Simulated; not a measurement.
# Tl4Mo2O8, LDA: a self-consistent calculation at fixed positions

Program: an electronic-structure code (development build), plane waves with its own PAW datasets. The cell is disordered. It was generated, and needn't be a real material.

## Input

Lengths are in Å, energies in eV and positions fractional. Keys for the starting density, mixing and convergence are left out.

```yaml
crystal:
  lattice:
    - [6.919751, 0.614356, 0.135748]
    - [0.392632, 6.574922, -2.014808]
    - [0.906109, 1.182909, 6.275238]
  atoms:
    - { symbol: Tl, position: [0.786575, 0.350744, 0.668281] }
    - { symbol: Tl, position: [0.558048, 0.216671, 0.161077] }
    - { symbol: Tl, position: [0.027546, 0.45002, 0.218929] }
    - { symbol: Tl, position: [0.469963, 0.940526, 0.566542] }
    - { symbol: Mo, position: [0.314224, 0.547512, 0.782679] }
    - { symbol: Mo, position: [0.917196, 0.903726, 0.800168] }
    - { symbol: O, position: [0.184777, 0.247109, 0.542047] }
    - { symbol: O, position: [0.928166, 0.079154, 0.228483] }
    - { symbol: O, position: [0.759454, 0.837569, 0.211582] }
    - { symbol: O, position: [0.197879, 0.719216, 0.441795] }
    - { symbol: O, position: [0.644444, 0.670084, 0.970495] }
    - { symbol: O, position: [0.262908, 0.142369, 0.945867] }
    - { symbol: O, position: [0.136723, 0.809985, 0.148059] }
    - { symbol: O, position: [0.600814, 0.597592, 0.29196] }
kpoints:
  mp_grid: { grid: [3, 3, 3], shift: [0.0, 0.0, 0.0] }
magnetization:
  spin_polarized: false
scf:
  occupations: { method: fermi_dirac, width: 0.0271 }
  lower_state_search: "off"
hamiltonian:
  pseudopotentials: { kind: paw }
  xc: lda
basis:
  ecutwfc: 420
```

## Result

- Free energy: -58673.9071 eV per cell, -4190.9934 eV per atom (its zero depends on the PAW datasets)
- Energy extrapolated to zero smearing: -58673.8805 eV per cell
- Valence electrons: 128
- k-points at the start of the run: 14
- Spin: not polarised

Electrons near each atom are the smooth valence density's integral over a sphere (radii in Å: Tl 1.40, Mo 1.40, O 0.95). The spheres may overlap, only waves up to 11 Å⁻¹ are summed, and the values aren't ionic charges.

| Atom | Electrons |
|---|---|
| Tl 1 | 11.11 |
| Tl 2 | 11.08 |
| Tl 3 | 11.05 |
| Tl 4 | 11.06 |
| Mo 5 | 11.82 |
| Mo 6 | 11.81 |
| O 7 | 5.26 |
| O 8 | 5.19 |
| O 9 | 5.17 |
| O 10 | 5.22 |
| O 11 | 5.20 |
| O 12 | 5.23 |
| O 13 | 5.14 |
| O 14 | 5.20 |

Long-wave Fourier components of the smooth valence density, as its integral over the cell times exp(-iG·r), in electrons:

| h k l | d, Å | Re | Im |
|---|---|---|---|
| 0 1 0 | 6.768 | -0.82 | 2.20 |
| 1 0 0 | 6.757 | 2.58 | 0.95 |
| 0 0 1 | 6.298 | 2.79 | -1.96 |
| 1 1 0 | 5.206 | 2.21 | 5.46 |
| 1 0 1 | 5.122 | 9.56 | 1.57 |
| 0 1 -1 | 4.937 | 1.42 | 0.49 |
| 1 -1 0 | 4.447 | -0.96 | 4.32 |
| 0 1 1 | 4.341 | -1.60 | 1.99 |
| 1 0 -1 | 4.221 | -2.97 | 8.38 |
| 1 1 1 | 4.112 | 3.14 | 20.1 |
| 1 -1 1 | 4.057 | 12.8 | -0.46 |
| 1 1 -1 | 3.920 | 1.01 | 3.02 |
| 0 2 0 | 3.384 | -1.57 | 5.50 |
| 2 0 0 | 3.378 | -2.05 | -3.24 |

This state isn't known to be the ground state.
